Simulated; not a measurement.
# HCl4N, PBE: a self-consistent calculation at fixed positions

Program: an electronic-structure code (development build), plane waves with its own PAW datasets. The cell is a known structure type with other elements put in, at an estimated volume, with no exact symmetry. It was generated, and needn't be a real material.

## Input

Lengths are in Å, energies in eV and positions fractional. Keys for the starting density, mixing and convergence are left out.

```yaml
crystal:
  lattice:
    - [8.052574, 0.0, 0.0]
    - [0.016868, 8.055473, 0.0]
    - [-0.011712, -0.006177, 3.946501]
  atoms:
    - { symbol: H, position: [0.0, 0.0, 0.0] }
    - { symbol: Cl, position: [0.075, 0.268, 0.07] }
    - { symbol: Cl, position: [0.741, 0.071, 0.062] }
    - { symbol: Cl, position: [0.266, 0.938, 0.061] }
    - { symbol: "N", position: [0.013, 0.003, 0.611] }
    - { symbol: Cl, position: [0.934, 0.74, 0.06] }
kpoints:
  mp_grid: { grid: [3, 3, 5], shift: [0.0, 0.0, 0.0] }
magnetization:
  spin_polarized: false
scf:
  occupations: { method: fermi_dirac, width: 0.0127 }
  lower_state_search: "off"
hamiltonian:
  pseudopotentials: { kind: paw }
  xc: pbe
basis:
  ecutwfc: 420
```

## Result

- Free energy: -4708.3658 eV per cell, -784.7276 eV per atom (its zero depends on the PAW datasets)
- Energy extrapolated to zero smearing: -4708.3587 eV per cell
- Valence electrons: 34
- k-points at the start of the run: 23
- Spin: not polarised

Electrons near each atom are the smooth valence density's integral over a sphere (radii in Å: H 0.66, Cl 1.28, N 1.02). The spheres may overlap, only waves up to 11 Å⁻¹ are summed, and the values aren't ionic charges.

| Atom | Electrons |
|---|---|
| H 1 | 0.44 |
| Cl 2 | 5.87 |
| Cl 3 | 5.88 |
| Cl 4 | 5.87 |
| N 5 | 4.03 |
| Cl 6 | 5.88 |

Long-wave Fourier components of the smooth valence density, as its integral over the cell times exp(-iG·r), in electrons:

| h k l | d, Å | Re | Im |
|---|---|---|---|
| 0 1 0 | 8.056 | 15.9 | -0.39 |
| 1 0 0 | 8.053 | 15.9 | -0.67 |
| 1 1 0 | 5.701 | 3.10 | -0.29 |
| 1 -1 0 | 5.689 | 3.63 | -0.31 |
| 0 2 0 | 4.028 | 1.46 | -0.05 |
| 2 0 0 | 4.026 | 1.03 | -0.55 |
| 0 0 1 | 3.946 | 14.7 | -4.65 |
| 1 2 0 | 3.605 | 2.99 | -0.31 |
| 2 1 0 | 3.604 | -11.0 | 0.52 |
| 1 -2 0 | 3.599 | -10.7 | -0.56 |
| 2 -1 0 | 3.599 | 3.01 | -0.59 |
| 1 0 -1 | 3.548 | 4.19 | 0.59 |
| 0 1 -1 | 3.546 | 4.56 | 0.32 |
| 0 1 1 | 3.542 | 3.99 | -0.36 |

This state isn't known to be the ground state.
